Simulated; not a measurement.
# Pr2Ti2S2O5, PBE: a self-consistent calculation at fixed positions

Program: an electronic-structure code (development build), plane waves with its own PAW datasets. The cell is strained, with displaced atoms. It was generated, and needn't be a real material.

## Input

Lengths are in Å, energies in eV and positions fractional. Keys for the starting density, mixing and convergence are left out.

```yaml
crystal:
  lattice:
    - [-5.5e-05, 3.979225, 4.4e-05]
    - [3.979578, -5.5e-05, 0.00015]
    - [1.989316, 1.989454, -11.842465]
  atoms:
    - { symbol: Pr, position: [0.349478, 0.327445, 0.339008] }
    - { symbol: Pr, position: [0.678591, 0.656025, 0.667886] }
    - { symbol: Ti, position: [0.074775, 0.074639, 0.84152] }
    - { symbol: Ti, position: [0.912882, 0.925784, 0.159012] }
    - { symbol: S, position: [0.193003, 0.194734, 0.597719] }
    - { symbol: S, position: [0.791979, 0.797733, 0.402147] }
    - { symbol: O, position: [0.624725, 0.091715, 0.804835] }
    - { symbol: O, position: [0.100216, 0.61814, 0.803935] }
    - { symbol: O, position: [0.406235, 0.912524, 0.193479] }
    - { symbol: O, position: [0.89472, 0.428487, 0.193464] }
    - { symbol: O, position: [0.980967, 0.037702, 0.999536] }
kpoints:
  mp_grid: { grid: [5, 5, 2], shift: [0.0, 0.0, 0.0] }
magnetization:
  spin_polarized: false
scf:
  occupations: { method: fermi_dirac }
  lower_state_search: "off"
hamiltonian:
  pseudopotentials: { kind: paw }
  xc: pbe
basis:
  ecutwfc: 420
```

## Result

- Free energy: -23527.1704 eV per cell, -2138.8337 eV per atom (its zero depends on the PAW datasets)
- Energy extrapolated to zero smearing: -23526.6755 eV per cell
- Valence electrons: 92
- k-points at the start of the run: 26
- Spin: not polarised

Electrons near each atom are the smooth valence density's integral over a sphere (radii in Å: Pr 1.40, Ti 1.40, S 1.32, O 0.95). The spheres may overlap, only waves up to 11 Å⁻¹ are summed, and the values aren't ionic charges.

| Atom | Electrons |
|---|---|
| Pr 1 | 10.33 |
| Pr 2 | 10.34 |
| Ti 3 | 11.50 |
| Ti 4 | 11.41 |
| S 5 | 5.39 |
| S 6 | 5.39 |
| O 7 | 5.67 |
| O 8 | 5.67 |
| O 9 | 5.65 |
| O 10 | 5.65 |
| O 11 | 5.65 |

Long-wave Fourier components of the smooth valence density, as its integral over the cell times exp(-iG·r), in electrons:

| h k l | d, Å | Re | Im |
|---|---|---|---|
| 0 0 1 | 11.843 | 4.68 | 0.31 |
| 0 0 2 | 5.921 | -26.1 | 0.22 |
| 0 0 3 | 3.947 | -12.1 | -1.22 |
| 0 1 0 | 3.925 | 15.0 | -0.44 |
| 0 1 1 | 3.925 | 14.5 | -0.30 |
| 1 0 0 | 3.924 | 14.8 | 2.92 |
| 1 0 1 | 3.924 | 14.9 | 3.16 |
| 0 1 -1 | 3.554 | 14.9 | -0.64 |
| 0 1 2 | 3.554 | 13.5 | -1.50 |
| 1 0 -1 | 3.553 | 14.5 | -0.95 |
| 1 0 2 | 3.553 | 13.9 | -1.64 |
| 0 1 -2 | 3.047 | -7.24 | -2.86 |
| 0 1 3 | 3.047 | -8.22 | -1.88 |
| 1 0 -2 | 3.047 | -7.49 | -0.46 |

This state isn't known to be the ground state.
